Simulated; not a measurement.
# PbLi2Cl6, a composed functional: a self-consistent calculation at fixed positions

Program: an electronic-structure code (development build), plane waves with its own PAW datasets. The cell is a known structure type with other elements put in, at an estimated volume. It was generated, and needn't be a real material.

## Input

Lengths are in Å, energies in eV and positions fractional. Keys for the starting density, mixing and convergence are left out.

```yaml
crystal:
  lattice:
    - [0.0, 4.719901, 4.719901]
    - [4.719901, 0.0, 4.719901]
    - [4.719901, 4.719901, 0.0]
  atoms:
    - { symbol: Pb, position: [0.0, 0.0, 0.0] }
    - { symbol: Li, position: [0.25, 0.25, 0.25] }
    - { symbol: Li, position: [0.75, 0.75, 0.75] }
    - { symbol: Cl, position: [0.76, 0.24, 0.24] }
    - { symbol: Cl, position: [0.24, 0.76, 0.24] }
    - { symbol: Cl, position: [0.24, 0.76, 0.76] }
    - { symbol: Cl, position: [0.76, 0.24, 0.76] }
    - { symbol: Cl, position: [0.24, 0.24, 0.76] }
    - { symbol: Cl, position: [0.76, 0.76, 0.24] }
kpoints:
  mp_grid: { grid: [4, 4, 4], shift: [0.0, 0.0, 0.0] }
magnetization:
  spin_polarized: false
scf:
  occupations: { method: fermi_dirac, width: 0.0984 }
  lower_state_search: "off"
hamiltonian:
  pseudopotentials: { kind: paw }
  xc: { exchange: { slater: 0.16, rpw86: 0.84 }, correlation: pbe }
basis:
  ecutwfc: 420
```

## Result

- Free energy: -18831.2553 eV per cell, -2092.3617 eV per atom (its zero depends on the PAW datasets)
- Energy extrapolated to zero smearing: -18831.2553 eV per cell
- Valence electrons: 62
- k-points at the start of the run: 8
- Spin: not polarised

Electrons near each atom are the smooth valence density's integral over a sphere (radii in Å: Pb 1.40, Li 1.40, Cl 1.28). The spheres may overlap, only waves up to 11 Å⁻¹ are summed, and the values aren't ionic charges.

| Atom | Electrons |
|---|---|
| Pb 1 | 12.86 |
| Li 2 | 2.09 |
| Li 3 | 2.09 |
| Cl 4 | 6.35 |
| Cl 5 | 6.35 |
| Cl 6 | 6.35 |
| Cl 7 | 6.35 |
| Cl 8 | 6.35 |
| Cl 9 | 6.35 |

Long-wave Fourier components of the smooth valence density, as its integral over the cell times exp(-iG·r), in electrons:

| h k l | d, Å | Re | Im |
|---|---|---|---|
| 0 0 1 | 5.450 | 13.2 | 0.00 |
| 0 1 0 | 5.450 | 13.2 | 0.00 |
| 1 0 0 | 5.450 | 13.2 | 0.00 |
| 1 1 1 | 5.450 | 13.2 | 0.00 |
| 0 1 1 | 4.720 | 17.0 | 0.00 |
| 1 0 1 | 4.720 | 17.0 | 0.00 |
| 1 1 0 | 4.720 | 17.0 | 0.00 |
| 0 1 -1 | 3.337 | 3.72 | 0.00 |
| 1 0 -1 | 3.337 | 3.72 | 0.00 |
| 1 1 2 | 3.337 | 3.72 | 0.00 |
| 1 -1 0 | 3.337 | 3.72 | 0.00 |
| 1 2 1 | 3.337 | 3.72 | 0.00 |
| 2 1 1 | 3.337 | 3.72 | 0.00 |
| 0 1 2 | 2.846 | 6.63 | 0.00 |

This state isn't known to be the ground state.
